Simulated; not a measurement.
# Rb2Na2S2, PBE: a self-consistent calculation at fixed positions

Program: an electronic-structure code (development build), plane waves with its own PAW datasets. The cell is strained, with displaced atoms. It was generated, and needn't be a real material.

## Input

Lengths are in Å, energies in eV and positions fractional. Keys for the starting density, mixing and convergence are left out.

```yaml
crystal:
  lattice:
    - [4.787483, -0.0857, 0.019036]
    - [-0.0857, 4.734806, -0.024357]
    - [0.030642, -0.039207, 7.682512]
  atoms:
    - { symbol: Rb, position: [0.976059, 0.492946, 0.647803] }
    - { symbol: Rb, position: [0.442163, 0.999739, 0.39061] }
    - { symbol: Na, position: [0.980913, 0.919674, 0.967385] }
    - { symbol: Na, position: [0.522003, 0.535178, 0.007159] }
    - { symbol: S, position: [0.024563, 0.538175, 0.217333] }
    - { symbol: S, position: [0.550629, 0.03029, 0.810077] }
kpoints:
  mp_grid: { grid: [4, 4, 3], shift: [0.5, 0.0, 0.0] }
magnetization:
  spin_polarized: false
scf:
  occupations: { method: fermi_dirac }
  lower_state_search: "off"
hamiltonian:
  pseudopotentials: { kind: paw }
  xc: pbe
basis:
  ecutwfc: 420
```

## Result

- Free energy: -11317.4010 eV per cell, -1886.2335 eV per atom (its zero depends on the PAW datasets)
- Energy extrapolated to zero smearing: -11317.4010 eV per cell
- Valence electrons: 48
- k-points at the start of the run: 24
- Spin: not polarised

Electrons near each atom are the smooth valence density's integral over a sphere (radii in Å: Rb 1.40, Na 1.40, S 1.32). The spheres may overlap, only waves up to 11 Å⁻¹ are summed, and the values aren't ionic charges.

| Atom | Electrons |
|---|---|
| Rb 1 | 7.47 |
| Rb 2 | 7.47 |
| Na 3 | 8.41 |
| Na 4 | 8.32 |
| S 5 | 5.25 |
| S 6 | 5.31 |

Long-wave Fourier components of the smooth valence density, as the integral over the cell of the density times exp(-iG·r), in electrons:

| h k l | d, Å | Re | Im |
|---|---|---|---|
| 0 0 1 | 7.682 | 9.23 | 2.25 |
| 1 0 0 | 4.785 | 0.53 | 1.44 |
| 0 1 0 | 4.732 | -0.68 | 5.36 |
| 1 0 1 | 4.076 | -3.92 | 5.29 |
| 1 0 -1 | 4.048 | 3.91 | 1.24 |
| 0 1 -1 | 4.047 | -2.43 | 3.96 |
| 0 1 1 | 4.011 | 0.01 | 6.31 |
| 0 0 2 | 3.841 | 6.97 | 3.47 |
| 1 -1 0 | 3.427 | -2.59 | -4.13 |
| 1 1 0 | 3.306 | -2.57 | 1.83 |
| 1 -1 1 | 3.145 | 16.4 | -0.14 |
| 1 -1 -1 | 3.115 | 17.7 | -0.56 |
| 1 1 -1 | 3.038 | 17.2 | 3.61 |
| 1 1 1 | 3.035 | 14.4 | 4.03 |

This state isn't known to be the ground state.
